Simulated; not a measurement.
# Be5Mo2, PBEsol: a self-consistent calculation at fixed positions

Program: an electronic-structure code (development build), plane waves with its own PAW datasets. The cell is a known structure type with other elements put in, then strained and with its atoms displaced. It was generated, and needn't be a real material.

## Input

Lengths are in Å, energies in eV and positions fractional. Keys for the starting density, mixing and convergence are left out.

```yaml
crystal:
  lattice:
    - [1.612279, 2.780612, -0.001049]
    - [-1.603699, 2.775658, -0.01745]
    - [0.035142, -1.876838, 7.47458]
  atoms:
    - { symbol: Be, position: [0.225256, 0.158019, 0.565621] }
    - { symbol: Be, position: [0.828869, 0.779536, 0.430154] }
    - { symbol: Be, position: [0.355807, 0.274498, 0.98003] }
    - { symbol: Be, position: [0.662252, 0.665034, 0.008613] }
    - { symbol: Be, position: [0.501975, 0.446993, 0.474616] }
    - { symbol: Mo, position: [0.106803, 0.016125, 0.237768] }
    - { symbol: Mo, position: [0.941336, 0.88609, 0.78571] }
kpoints:
  mp_grid: { grid: [6, 6, 3], shift: [0.0, 0.0, 0.5] }
magnetization:
  spin_polarized: false
scf:
  occupations: { method: methfessel_paxton, width: 0.1546 }
  lower_state_search: "off"
hamiltonian:
  pseudopotentials: { kind: paw }
  xc: pbesol
basis:
  ecutwfc: 420
```

## Result

- Free energy: -10246.0048 eV per cell, -1463.7150 eV per atom (its zero depends on the PAW datasets)
- Energy extrapolated to zero smearing: -10246.0035 eV per cell
- Valence electrons: 38
- k-points at the start of the run: 56
- Spin: not polarised

Electrons near each atom are the smooth valence density's integral over a sphere (radii in Å: Be 1.31, Mo 1.40). The spheres may overlap, only waves up to 11 Å⁻¹ are summed, and the values aren't ionic charges.

| Atom | Electrons |
|---|---|
| Be 1 | 2.84 |
| Be 2 | 3.17 |
| Be 3 | 2.93 |
| Be 4 | 2.85 |
| Be 5 | 2.93 |
| Mo 6 | 12.75 |
| Mo 7 | 12.72 |

Long-wave Fourier components of the smooth valence density, as its integral over the cell times exp(-iG·r), in electrons:

| h k l | d, Å | Re | Im |
|---|---|---|---|
| 0 0 1 | 7.468 | 2.38 | -0.47 |
| 0 0 2 | 3.734 | -13.4 | 3.24 |
| 1 0 0 | 2.768 | 11.2 | -1.85 |
| 1 1 -1 | 2.759 | 11.4 | 2.65 |
| 0 1 0 | 2.754 | 11.8 | 3.73 |
| 0 1 -1 | 2.705 | 6.08 | 2.59 |
| 1 0 -1 | 2.701 | 7.57 | -0.55 |
| 1 1 0 | 2.692 | 7.13 | 1.36 |
| 1 0 1 | 2.501 | -4.29 | 1.03 |
| 1 1 -2 | 2.495 | -3.91 | -1.22 |
| 0 0 3 | 2.489 | -5.02 | 1.06 |
| 0 1 1 | 2.478 | -2.83 | -0.60 |
| 0 1 -2 | 2.375 | -7.76 | -3.76 |
| 1 0 -2 | 2.361 | -7.87 | 0.05 |

This state isn't known to be the ground state.
